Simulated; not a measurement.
# Sb4Nd3Pt7, PBE: a self-consistent calculation at fixed positions

Program: an electronic-structure code (development build), plane waves with its own PAW datasets. The cell matches entry 1532202 of the Crystallography Open Database, at 0.973 times its volume per atom.

## Input

Lengths are in Å, energies in eV and positions fractional. Keys for the starting density, mixing and convergence are left out.

```yaml
crystal:
  lattice:
    - [0.0, 4.254657, 0.0]
    - [8.146583, -2.127329, 0.0]
    - [-1.777095, 2.127329, -7.984633]
  atoms:
    - { symbol: Sb, position: [0.3629, 0.1342, 0.4084] }
    - { symbol: Sb, position: [0.6371, 0.8658, 0.5916] }
    - { symbol: Nd, position: [0.174, 0.6627, 0.3147] }
    - { symbol: Nd, position: [0.826, 0.3373, 0.6853] }
    - { symbol: Nd, position: [0.5, 0.0, 0.0] }
    - { symbol: Pt, position: [0.1703, 0.0656, 0.725] }
    - { symbol: Pt, position: [0.8297, 0.9344, 0.275] }
    - { symbol: Pt, position: [0.37658, 0.60016, 0.847] }
    - { symbol: Pt, position: [0.62342, 0.39984, 0.153] }
    - { symbol: Pt, position: [0.01363, 0.70966, 0.6824] }
    - { symbol: Pt, position: [0.98637, 0.29034, 0.3176] }
    - { symbol: Pt, position: [0.5, 0.5, 0.5] }
    - { symbol: Sb, position: [0.1714, 0.3171, 0.9743] }
    - { symbol: Sb, position: [0.8286, 0.6829, 0.0257] }
kpoints:
  mp_grid: { grid: [5, 3, 3], shift: [0.0, 0.5, 0.5] }
magnetization:
  spin_polarized: false
scf:
  occupations: { method: fermi_dirac }
  lower_state_search: "off"
hamiltonian:
  pseudopotentials: { kind: paw }
  xc: pbe
basis:
  ecutwfc: 420
```

## Result

- Free energy: -135598.8884 eV per cell, -9685.6349 eV per atom (its zero depends on the PAW datasets)
- Energy extrapolated to zero smearing: -135597.9603 eV per cell
- Valence electrons: 228
- k-points at the start of the run: 23
- Spin: not polarised

Electrons near each atom are the smooth valence density's integral over a sphere (radii in Å: Sb 1.40, Nd 1.40, Pt 1.40). The spheres may overlap, only waves up to 11 Å⁻¹ are summed, and the values aren't ionic charges.

| Atom | Electrons |
|---|---|
| Sb 1 | 13.31 |
| Sb 2 | 13.31 |
| Nd 3 | 11.62 |
| Nd 4 | 11.62 |
| Nd 5 | 11.51 |
| Pt 6 | 17.15 |
| Pt 7 | 17.15 |
| Pt 8 | 17.22 |
| Pt 9 | 17.22 |
| Pt 10 | 17.13 |
| Pt 11 | 17.13 |
| Pt 12 | 17.00 |
| Sb 13 | 13.43 |
| Sb 14 | 13.43 |

Long-wave Fourier components of the smooth valence density, as its integral over the cell times exp(-iG·r), in electrons:

| h k l | d, Å | Re | Im |
|---|---|---|---|
| 0 0 1 | 7.985 | -9.93 | 0.00 |
| 0 1 0 | 7.952 | -15.0 | 0.00 |
| 0 1 -1 | 6.369 | 10.8 | 0.00 |
| 0 1 1 | 5.107 | -27.7 | 0.00 |
| 1 0 0 | 4.035 | 2.58 | 0.00 |
| 1 -1 1 | 4.035 | 2.58 | 0.00 |
| 0 0 2 | 3.992 | -13.1 | 0.00 |
| 0 2 0 | 3.976 | 0.37 | 0.00 |
| 1 0 1 | 3.928 | 19.8 | 0.00 |
| 1 -1 0 | 3.928 | 19.8 | 0.00 |
| 0 1 -2 | 3.926 | -23.7 | 0.00 |
| 0 2 -1 | 3.915 | -25.4 | 0.00 |
| 1 0 -1 | 3.345 | -19.0 | 0.00 |
| 1 -1 2 | 3.345 | -19.0 | 0.00 |

This state isn't known to be the ground state.
